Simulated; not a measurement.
# AgKSe2, r2SCAN: a self-consistent calculation at fixed positions

Program: an electronic-structure code (development build), plane waves with its own PAW datasets. The cell is a known structure type with other elements put in, at an estimated volume. It was generated, and needn't be a real material.

## Input

Lengths are in Å, energies in eV and positions fractional. Keys for the starting density, mixing and convergence are left out.

```yaml
crystal:
  lattice:
    - [2.002387, 3.468236, 0.0]
    - [-2.002387, 3.468236, 0.0]
    - [-2.002387, 1.156075, 7.606227]
  atoms:
    - { symbol: Ag, position: [0.1518, 0.6964, 0.4554] }
    - { symbol: K, position: [0.0, 0.0, 0.0] }
    - { symbol: Se, position: [0.2694, 0.4612, 0.8082] }
    - { symbol: Se, position: [0.7335, 0.533, 0.2005] }
kpoints:
  mp_grid: { grid: [5, 5, 3], shift: [0.0, 0.5, 0.0] }
magnetization:
  spin_polarized: false
scf:
  occupations: { method: fermi_dirac }
  lower_state_search: "off"
hamiltonian:
  pseudopotentials: { kind: paw }
  xc: r2scan
basis:
  ecutwfc: 500
```

## Result

- Free energy: -20101.1680 eV per cell, -5025.2920 eV per atom (its zero depends on the PAW datasets)
- Energy extrapolated to zero smearing: -20101.0817 eV per cell
- Valence electrons: 60
- k-points at the start of the run: 24
- Spin: not polarised

Electrons near each atom are the smooth valence density's integral over a sphere (radii in Å: Ag 1.40, K 1.40, Se 1.40). The spheres may overlap, only waves up to 11 Å⁻¹ are summed, and the values aren't ionic charges.

| Atom | Electrons |
|---|---|
| Ag 1 | 17.79 |
| K 2 | 8.18 |
| Se 3 | 14.87 |
| Se 4 | 14.86 |

Long-wave Fourier components of the smooth valence density, as its integral over the cell times exp(-iG·r), in electrons:

| h k l | d, Å | Re | Im |
|---|---|---|---|
| 0 0 1 | 7.606 | 0.97 | -5.13 |
| 0 0 2 | 3.803 | -0.99 | 8.75 |
| 0 1 1 | 3.429 | 10.9 | -11.2 |
| 1 0 0 | 3.429 | 10.9 | -11.2 |
| 1 1 0 | 3.429 | 10.9 | 11.2 |
| 0 1 0 | 3.318 | -21.5 | 12.3 |
| 1 0 -1 | 3.318 | -21.5 | 12.3 |
| 1 1 1 | 3.318 | -21.5 | -12.3 |
| 0 1 2 | 2.963 | 14.6 | 7.09 |
| 1 0 1 | 2.963 | 14.6 | 7.09 |
| 1 1 -1 | 2.963 | 14.6 | -7.09 |
| 0 1 -1 | 2.761 | -5.62 | -12.3 |
| 1 0 -2 | 2.761 | -5.62 | -12.3 |
| 1 1 2 | 2.761 | -5.62 | 12.3 |

This state isn't known to be the ground state.
